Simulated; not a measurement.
# Ti3Se4, PBE: a self-consistent calculation at fixed positions

Program: an electronic-structure code (development build), plane waves with its own PAW datasets. The cell is a crystal's, with a point defect. It was generated, and needn't be a real material.

## Input

Lengths are in Å, energies in eV and positions fractional. Keys for the starting density, mixing and convergence are left out.

```yaml
crystal:
  lattice:
    - [-2.921411, 2.75797, 5.286488]
    - [2.552293, -2.837398, 5.141643]
    - [2.574812, 2.635644, -0.112136]
  atoms:
    - { symbol: Ti, position: [0.008705, 0.482956, 0.531352] }
    - { symbol: Ti, position: [0.498452, 0.987407, 0.532665] }
    - { symbol: Ti, position: [0.517994, 0.51827, 0.04462] }
    - { symbol: Se, position: [0.239483, 0.265792, 0.02405] }
    - { symbol: Se, position: [0.243358, 0.802531, 0.539861] }
    - { symbol: Se, position: [0.759378, 0.233423, 0.492865] }
    - { symbol: Se, position: [0.768115, 0.757374, 0.983538] }
kpoints:
  mp_grid: { grid: [3, 3, 5], shift: [0.5, 0.0, 0.5] }
magnetization:
  spin_polarized: false
scf:
  occupations: { method: fermi_dirac }
  lower_state_search: "off"
hamiltonian:
  pseudopotentials: { kind: paw }
  xc: pbe
basis:
  ecutwfc: 420
```

## Result

- Free energy: -29381.9792 eV per cell, -4197.4256 eV per atom (its zero depends on the PAW datasets)
- Energy extrapolated to zero smearing: -29381.8548 eV per cell
- Valence electrons: 100
- k-points at the start of the run: 23
- Spin: not polarised

Electrons near each atom are the smooth valence density's integral over a sphere (radii in Å: Ti 1.40, Se 1.40). The spheres may overlap, only waves up to 11 Å⁻¹ are summed, and the values aren't ionic charges.

| Atom | Electrons |
|---|---|
| Ti 1 | 10.78 |
| Ti 2 | 10.87 |
| Ti 3 | 10.64 |
| Se 4 | 15.16 |
| Se 5 | 15.10 |
| Se 6 | 15.06 |
| Se 7 | 15.15 |

Long-wave Fourier components of the smooth valence density, as its integral over the cell times exp(-iG·r), in electrons:

| h k l | d, Å | Re | Im |
|---|---|---|---|
| 1 0 0 | 6.373 | -6.33 | 0.44 |
| 0 1 0 | 6.138 | -4.82 | 0.26 |
| 1 1 0 | 5.204 | -10.3 | -4.32 |
| 1 -1 0 | 3.910 | -7.69 | 0.75 |
| 0 0 1 | 3.678 | -8.12 | 2.95 |
| 0 1 -1 | 3.235 | -6.92 | -1.24 |
| 2 1 0 | 3.218 | -13.3 | 4.14 |
| 1 0 -1 | 3.211 | -7.10 | -1.13 |
| 2 0 0 | 3.187 | -22.3 | -0.93 |
| 1 0 1 | 3.162 | -5.51 | 3.13 |
| 1 2 0 | 3.126 | 0.38 | 0.61 |
| 1 1 -1 | 3.095 | -22.3 | 6.50 |
| 0 1 1 | 3.081 | -17.9 | 5.14 |
| 0 2 0 | 3.069 | -19.8 | 8.89 |

This state isn't known to be the ground state.
